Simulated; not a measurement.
# Y4Pd12, a composed functional: a self-consistent calculation at fixed positions

Program: an electronic-structure code (development build), plane waves with its own PAW datasets. The cell is a slab in vacuum. It was generated, and needn't be a real material.

## Input

Lengths are in Å, energies in eV and positions fractional. Keys for the starting density, mixing and convergence are left out.

```yaml
crystal:
  lattice:
    - [4.113669, 0.0, 0.0]
    - [-0.235715, -3.970508, 0.0]
    - [0.0, 0.0, 31.53967202]
  atoms:
    - { symbol: "Y", position: [0.036744, 0.012582, 0.33763874] }
    - { symbol: "Y", position: [0.025939, 0.049174, 0.47319547] }
    - { symbol: "Y", position: [0.103246, 0.126193, 0.60027163] }
    - { symbol: "Y", position: [0.09227, 0.162925, 0.73049815] }
    - { symbol: Pd, position: [0.974218, 0.43927, 0.2788646] }
    - { symbol: Pd, position: [0.081044, 0.564197, 0.40474618] }
    - { symbol: Pd, position: [0.050685, 0.527934, 0.53377116] }
    - { symbol: Pd, position: [0.997306, 0.670717, 0.67254106] }
    - { symbol: Pd, position: [0.536362, 0.527865, 0.34402941] }
    - { symbol: Pd, position: [0.594864, 0.554443, 0.47149626] }
    - { symbol: Pd, position: [0.607954, 0.62398, 0.59337553] }
    - { symbol: Pd, position: [0.595261, 0.664849, 0.71895014] }
    - { symbol: Pd, position: [0.541899, 0.086475, 0.26950185] }
    - { symbol: Pd, position: [0.520982, 0.958757, 0.39902295] }
    - { symbol: Pd, position: [0.571189, 0.073078, 0.52593941] }
    - { symbol: Pd, position: [0.647858, 0.044336, 0.66802635] }
kpoints:
  mp_grid: { grid: [5, 5, 1], shift: [0.0, 0.0, 0.0] }
magnetization:
  spin_polarized: false
scf:
  occupations: { method: fermi_dirac }
  lower_state_search: "off"
hamiltonian:
  pseudopotentials: { kind: paw }
  xc: { exchange: r2scan, correlation: pbe }
efield:
  axis: 3
  dipole_correction: true
basis:
  ecutwfc: 500
```

## Result

- Free energy: -99262.3948 eV per cell, -6203.8997 eV per atom (its zero depends on the PAW datasets)
- Energy extrapolated to zero smearing: -99262.2852 eV per cell
- Valence electrons: 260
- k-points at the start of the run: 13
- Spin: not polarised

Electrons near each atom are the smooth valence density's integral over a sphere (radii in Å: Y 1.40, Pd 1.40). The spheres may overlap, only waves up to 11 Å⁻¹ are summed, and the values aren't ionic charges.

| Atom | Electrons |
|---|---|
| Y 1 | 9.13 |
| Y 2 | 9.21 |
| Y 3 | 8.98 |
| Y 4 | 8.99 |
| Pd 5 | 17.54 |
| Pd 6 | 17.55 |
| Pd 7 | 17.55 |
| Pd 8 | 18.11 |
| Pd 9 | 17.53 |
| Pd 10 | 17.54 |
| Pd 11 | 17.41 |
| Pd 12 | 17.97 |
| Pd 13 | 17.39 |
| Pd 14 | 17.61 |
| Pd 15 | 17.59 |
| Pd 16 | 18.08 |

Long-wave Fourier components of the smooth valence density, as its integral over the cell times exp(-iG·r), in electrons:

| h k l | d, Å | Re | Im |
|---|---|---|---|
| 0 0 1 | 31.540 | -160 | -2.47 |
| 0 0 2 | 15.770 | -9.63 | 0.99 |
| 0 0 3 | 10.513 | 53.1 | -1.56 |
| 0 0 4 | 7.885 | 15.0 | 5.85 |
| 0 0 5 | 6.308 | -44.6 | -0.60 |
| 0 0 6 | 5.257 | 0.06 | -20.1 |
| 0 0 7 | 4.506 | 24.8 | 34.4 |
| 1 0 0 | 4.106 | -18.1 | 31.5 |
| 1 0 1 | 4.072 | 1.17 | -11.7 |
| 1 0 -1 | 4.072 | 23.2 | -21.8 |
| 1 0 2 | 3.974 | 12.6 | -14.2 |
| 1 0 -2 | 3.974 | -17.5 | -0.73 |
| 0 1 0 | 3.970 | -17.1 | 17.0 |
| 0 0 8 | 3.942 | 6.72 | -19.6 |

This state isn't known to be the ground state.
